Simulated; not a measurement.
# CsF6Bi, PBE: a self-consistent calculation at fixed positions

Program: an electronic-structure code (development build), plane waves with its own PAW datasets. The cell is disordered. It was generated, and needn't be a real material.

## Input

Lengths are in Å, energies in eV and positions fractional. Keys for the starting density, mixing and convergence are left out.

```yaml
crystal:
  lattice:
    - [6.286365, -0.78625, -0.391265]
    - [-0.115492, 5.435999, -0.042534]
    - [-0.724026, 0.185944, 4.844099]
  atoms:
    - { symbol: Cs, position: [0.540704, 0.875325, 0.827411] }
    - { symbol: F, position: [0.637854, 0.386711, 0.181266] }
    - { symbol: F, position: [0.059104, 0.321309, 0.810861] }
    - { symbol: F, position: [0.807962, 0.678913, 0.406949] }
    - { symbol: F, position: [0.387338, 0.185336, 0.269028] }
    - { symbol: F, position: [0.775492, 0.419467, 0.677095] }
    - { symbol: F, position: [0.799227, 0.153093, 0.394176] }
    - { symbol: Bi, position: [0.112509, 0.461508, 0.313774] }
kpoints:
  mp_grid: { grid: [3, 4, 4], shift: [0.5, 0.5, 0.5] }
magnetization:
  spin_polarized: false
scf:
  occupations: { method: fermi_dirac }
  lower_state_search: "off"
hamiltonian:
  pseudopotentials: { kind: paw }
  xc: pbe
basis:
  ecutwfc: 420
```

## Result

- Free energy: -22908.1724 eV per cell, -2863.5216 eV per atom (its zero depends on the PAW datasets)
- Energy extrapolated to zero smearing: -22908.0164 eV per cell
- Valence electrons: 66
- k-points at the start of the run: 24
- Spin: not polarised

Electrons near each atom are the smooth valence density's integral over a sphere (radii in Å: Cs 1.40, F 0.96, Bi 1.40). The spheres may overlap, only waves up to 11 Å⁻¹ are summed, and the values aren't ionic charges.

| Atom | Electrons |
|---|---|
| Cs 1 | 6.67 |
| F 2 | 6.51 |
| F 3 | 6.58 |
| F 4 | 6.53 |
| F 5 | 6.57 |
| F 6 | 6.51 |
| F 7 | 6.53 |
| Bi 8 | 12.27 |

Long-wave Fourier components of the smooth valence density, as the integral over the cell of the density times exp(-iG·r), in electrons:

| h k l | d, Å | Re | Im |
|---|---|---|---|
| 1 0 0 | 6.142 | 5.07 | 11.3 |
| 0 1 0 | 5.380 | -16.8 | -17.4 |
| 0 0 1 | 4.790 | -10.5 | -13.0 |
| 1 -1 0 | 4.362 | -10.5 | 2.26 |
| 1 0 -1 | 4.231 | -4.53 | -8.30 |
| 1 1 0 | 3.791 | -14.5 | -4.69 |
| 0 1 1 | 3.583 | -2.59 | 4.40 |
| 0 1 -1 | 3.573 | 9.21 | -4.82 |
| 1 -1 -1 | 3.499 | 9.65 | 3.47 |
| 1 0 1 | 3.444 | -9.64 | -5.23 |
| 1 1 -1 | 3.176 | -13.2 | -4.99 |
| 2 0 0 | 3.071 | -5.79 | -4.48 |
| 1 -1 1 | 3.007 | -5.56 | -1.35 |
| 2 0 -1 | 2.873 | 9.80 | -13.1 |

This state isn't known to be the ground state.
